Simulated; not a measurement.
# Lu2O4Cl2H4, revPBE with spin-orbit coupling: a self-consistent calculation at fixed positions

Program: an electronic-structure code (development build), plane waves with its own PAW datasets. The cell is a crystal's, with a point defect. It was generated, and needn't be a real material.

## Input

Lengths are in Å, energies in eV and positions fractional. Keys for the starting density, mixing and convergence are left out.

```yaml
crystal:
  lattice:
    - [6.217359, -0.112847, -0.02291]
    - [-0.064112, 3.448805, 0.129028]
    - [-1.718928, 0.263271, 6.486191]
  atoms:
    - { symbol: Lu, position: [0.277283, 0.261502, 0.099155] }
    - { symbol: Lu, position: [0.726357, 0.748616, 0.894179] }
    - { symbol: O, position: [0.223562, 0.757224, 0.421873] }
    - { symbol: Cl, position: [0.771322, 0.254155, 0.574189] }
    - { symbol: O, position: [0.103228, 0.742324, 0.909771] }
    - { symbol: Cl, position: [0.890404, 0.250498, 0.095554] }
    - { symbol: H, position: [0.129407, 0.750775, 0.768891] }
    - { symbol: H, position: [0.864882, 0.239351, 0.236185] }
    - { symbol: O, position: [0.535394, 0.753906, 0.156033] }
    - { symbol: O, position: [0.458573, 0.250486, 0.841634] }
    - { symbol: H, position: [0.64308, 0.757592, 0.299971] }
    - { symbol: H, position: [0.352113, 0.258709, 0.705375] }
kpoints:
  mp_grid: { grid: [3, 5, 3], shift: [0.5, 0.5, 0.0] }
magnetization:
  noncollinear: true
  spin_orbit: true
scf:
  occupations: { method: fermi_dirac }
hamiltonian:
  pseudopotentials: { kind: paw_fr }
  xc: revpbe
basis:
  ecutwfc: 420
```

## Result

- Free energy: -34020.8237 eV per cell, -2835.0686 eV per atom (its zero depends on the PAW datasets)
- Energy extrapolated to zero smearing: -34020.7748 eV per cell
- Valence electrons: 92
- k-points at the start of the run: 23
- Spin: spinor wavefunctions, with every site's spin moment under 0.01 μB

Electrons near each atom are the smooth valence density's integral over a sphere (radii in Å: Lu 1.40, O 0.95, Cl 1.28, H 0.66). The spheres may overlap, only waves up to 11 Å⁻¹ are summed, and the values aren't ionic charges.

| Atom | Electrons |
|---|---|
| Lu 1 | 23.04 |
| Lu 2 | 23.31 |
| O 3 | 5.39 |
| Cl 4 | 6.25 |
| O 5 | 5.92 |
| Cl 6 | 7.12 |
| H 7 | 0.96 |
| H 8 | 1.26 |
| O 9 | 5.85 |
| O 10 | 5.89 |
| H 11 | 0.92 |
| H 12 | 1.01 |

Long-wave Fourier components of the smooth valence density, as its integral over the cell times exp(-iG·r), in electrons:

| h k l | d, Å | Re | Im |
|---|---|---|---|
| 0 0 1 | 6.467 | 40.9 | 0.48 |
| 1 0 0 | 6.003 | -7.20 | 0.28 |
| 1 0 -1 | 5.106 | 17.0 | -0.54 |
| 1 0 1 | 3.923 | -25.7 | -0.09 |
| 0 1 0 | 3.440 | -1.48 | 1.56 |
| 0 0 2 | 3.233 | 12.9 | 1.94 |
| 1 0 -2 | 3.214 | 25.3 | -3.24 |
| 0 1 1 | 3.134 | -15.4 | -0.01 |
| 2 0 -1 | 3.039 | -19.7 | 0.58 |
| 1 -1 0 | 3.007 | 23.2 | -0.53 |
| 2 0 0 | 3.002 | -30.8 | -0.35 |
| 1 1 0 | 2.964 | -23.1 | 2.53 |
| 1 -1 -1 | 2.953 | 21.7 | -0.75 |
| 0 1 -1 | 2.949 | 12.2 | -0.41 |

This state isn't known to be the ground state.
